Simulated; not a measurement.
# Mg2O3N, PBE: a self-consistent calculation at fixed positions

Program: an electronic-structure code (development build), plane waves with its own PAW datasets. The cell is a crystal's, with a point defect. It was generated, and needn't be a real material.

## Input

Lengths are in Å, energies in eV and positions fractional. Keys for the starting density, mixing and convergence are left out.

```yaml
crystal:
  lattice:
    - [2.574745, 2.50235, -0.001626]
    - [2.576041, -2.503683, 0.000987]
    - [-1.307656, 0.003026, -5.144354]
  atoms:
    - { symbol: Mg, position: [0.798717, 0.797805, 0.236917] }
    - { symbol: Mg, position: [0.184946, 0.207238, 0.786433] }
    - { symbol: O, position: [0.308651, 0.284339, 0.274985] }
    - { symbol: O, position: [0.712193, 0.705169, 0.743249] }
    - { symbol: O, position: [0.498041, 0.467958, 0.495439] }
    - { symbol: "N", position: [0.042488, 0.371046, 0.446405] }
kpoints:
  mp_grid: { grid: [5, 5, 4], shift: [0.5, 0.0, 0.5] }
magnetization:
  spin_polarized: false
scf:
  occupations: { method: cold, width: 0.1034 }
  lower_state_search: "off"
hamiltonian:
  pseudopotentials: { kind: paw }
  xc: pbe
total_charge: -1
basis:
  ecutwfc: 420
```

## Result

- Free energy: -5913.2490 eV per cell, -985.5415 eV per atom (its zero depends on the PAW datasets)
- Energy extrapolated to zero smearing: -5913.2491 eV per cell
- Valence electrons: 44
- k-points at the start of the run: 50
- Spin: not polarised

Electrons near each atom are the smooth valence density's integral over a sphere (radii in Å: Mg 1.40, O 0.95, N 1.02). The spheres may overlap, only waves up to 11 Å⁻¹ are summed, and the values aren't ionic charges.

| Atom | Electrons |
|---|---|
| Mg 1 | 9.18 |
| Mg 2 | 9.18 |
| O 3 | 6.18 |
| O 4 | 5.69 |
| O 5 | 6.19 |
| N 6 | 5.28 |

Long-wave Fourier components of the smooth valence density, as its integral over the cell times exp(-iG·r), in electrons:

| h k l | d, Å | Re | Im |
|---|---|---|---|
| 0 0 1 | 5.144 | -7.88 | -1.58 |
| 0 1 0 | 3.535 | -5.32 | -3.63 |
| 1 0 0 | 3.534 | 1.48 | -0.27 |
| 0 1 -1 | 3.186 | 3.45 | 2.49 |
| 1 0 -1 | 3.182 | -2.22 | 0.24 |
| 1 0 1 | 2.702 | 6.64 | 0.50 |
| 0 1 1 | 2.701 | 10.8 | 2.67 |
| 0 0 2 | 2.572 | -13.8 | 4.64 |
| 1 -1 0 | 2.503 | 22.8 | 1.88 |
| 1 1 -1 | 2.501 | -13.5 | -1.02 |
| 1 1 0 | 2.496 | -15.6 | -0.90 |
| 0 1 -2 | 2.278 | -12.2 | -1.74 |
| 1 0 -2 | 2.276 | -8.35 | -3.42 |
| 1 -1 1 | 2.252 | -1.58 | -0.83 |

This state isn't known to be the ground state.
